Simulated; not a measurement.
# Ni4C4O12, PBE: a self-consistent calculation at fixed positions

Program: an electronic-structure code (development build), plane waves with its own PAW datasets. The cell matches entry 9000102 of the Crystallography Open Database, at 1.026 times its volume per atom.

## Input

Lengths are in Å, energies in eV and positions fractional. Keys for the starting density, mixing and convergence are left out.

```yaml
crystal:
  lattice:
    - [0.0, 2.67745597, 9.9007447]
    - [-2.31875176, -1.33873807, 9.9007447]
    - [2.31875176, -1.33873807, 9.9007447]
  atoms:
    - { symbol: Ni, position: [0.0, 0.0, 0.0], spin: 2.0 }
    - { symbol: Ni, position: [0.5, 0.5, 0.5], spin: 2.0 }
    - { symbol: Ni, position: [0.25, 0.25, 0.25], spin: -2.0 }
    - { symbol: Ni, position: [0.75, 0.75, 0.75], spin: -2.0 }
    - { symbol: C, position: [0.125, 0.125, 0.125], spin: 0.0 }
    - { symbol: C, position: [0.625, 0.625, 0.625], spin: 0.0 }
    - { symbol: C, position: [0.375, 0.375, 0.375], spin: 0.0 }
    - { symbol: C, position: [0.875, 0.875, 0.875], spin: 0.0 }
    - { symbol: O, position: [0.125, 0.8453, 0.4047], spin: 0.0 }
    - { symbol: O, position: [0.625, 0.3453, 0.9047], spin: 0.0 }
    - { symbol: O, position: [0.4047, 0.125, 0.8453], spin: 0.0 }
    - { symbol: O, position: [0.9047, 0.625, 0.3453], spin: 0.0 }
    - { symbol: O, position: [0.3453, 0.9047, 0.625], spin: 0.0 }
    - { symbol: O, position: [0.8453, 0.4047, 0.125], spin: 0.0 }
    - { symbol: O, position: [0.375, 0.6547, 0.0953], spin: 0.0 }
    - { symbol: O, position: [0.875, 0.1547, 0.5953], spin: 0.0 }
    - { symbol: O, position: [0.0953, 0.375, 0.6547], spin: 0.0 }
    - { symbol: O, position: [0.5953, 0.875, 0.1547], spin: 0.0 }
    - { symbol: O, position: [0.1547, 0.5953, 0.875], spin: 0.0 }
    - { symbol: O, position: [0.6547, 0.0953, 0.375], spin: 0.0 }
kpoints:
  mp_grid: { grid: [5, 5, 5], shift: [0.5, 0.5, 0.5] }
magnetization:
  spin_polarized: true
scf:
  occupations: { method: fermi_dirac }
hamiltonian:
  pseudopotentials: { kind: paw }
  xc: pbe
basis:
  ecutwfc: 420
```

## Result

- Free energy: -31164.3769 eV per cell, -1558.2188 eV per atom (its zero depends on the PAW datasets)
- Energy extrapolated to zero smearing: -31164.3761 eV per cell
- Valence electrons: 160
- k-points at the start of the run: 23
- Spin: collinear
- Total spin moment of the cell: about 0.0 μB

Electrons near each atom are the smooth valence density's integral over a sphere (radii in Å: Ni 1.38, C 1.06, O 0.95). The spheres may overlap, only waves up to 11 Å⁻¹ are summed, and the values aren't ionic charges. The spin moments are the program's own, from other spheres that don't overlap.

| Atom | Electrons | Spin moment, μB |
|---|---|---|
| Ni 1 | 17.44 | 1.55 |
| Ni 2 | 17.44 | 1.55 |
| Ni 3 | 17.44 | -1.55 |
| Ni 4 | 17.44 | -1.55 |
| C 5 | 5.83 | 0.00 |
| C 6 | 5.83 | 0.00 |
| C 7 | 5.83 | 0.00 |
| C 8 | 5.83 | 0.00 |
| O 9 | 5.95 | 0.00 |
| O 10 | 5.95 | 0.00 |
| O 11 | 5.95 | 0.00 |
| O 12 | 5.95 | 0.00 |
| O 13 | 5.95 | 0.00 |
| O 14 | 5.95 | 0.00 |
| O 15 | 5.95 | 0.00 |
| O 16 | 5.95 | 0.00 |
| O 17 | 5.95 | 0.00 |
| O 18 | 5.95 | 0.00 |
| O 19 | 5.95 | 0.00 |
| O 20 | 5.95 | 0.00 |

Long-wave Fourier components of the smooth valence density, as its integral over the cell times exp(-iG·r), in electrons:

| h k l | d, Å | Re | Im |
|---|---|---|---|
| 1 2 1 | 3.533 | 36.0 | 0.00 |
| 2 1 1 | 3.533 | 36.0 | 0.00 |
| 1 1 2 | 3.533 | 36.0 | 0.00 |
| 2 3 3 | 2.726 | 68.9 | 0.00 |
| 3 2 3 | 2.726 | 68.9 | 0.00 |
| 3 3 2 | 2.726 | 68.9 | 0.00 |
| 4 4 4 | 2.475 | -3.76 | 0.00 |
| 1 -1 0 | 2.319 | 33.5 | 0.00 |
| 0 1 -1 | 2.319 | 33.5 | 0.00 |
| 1 0 -1 | 2.319 | 33.5 | 0.00 |
| 1 3 2 | 2.100 | -30.0 | 0.00 |
| 2 3 1 | 2.100 | 30.0 | 0.00 |
| 3 1 2 | 2.100 | 30.0 | 0.00 |
| 3 2 1 | 2.100 | -30.0 | 0.00 |

This state isn't known to be the ground state.
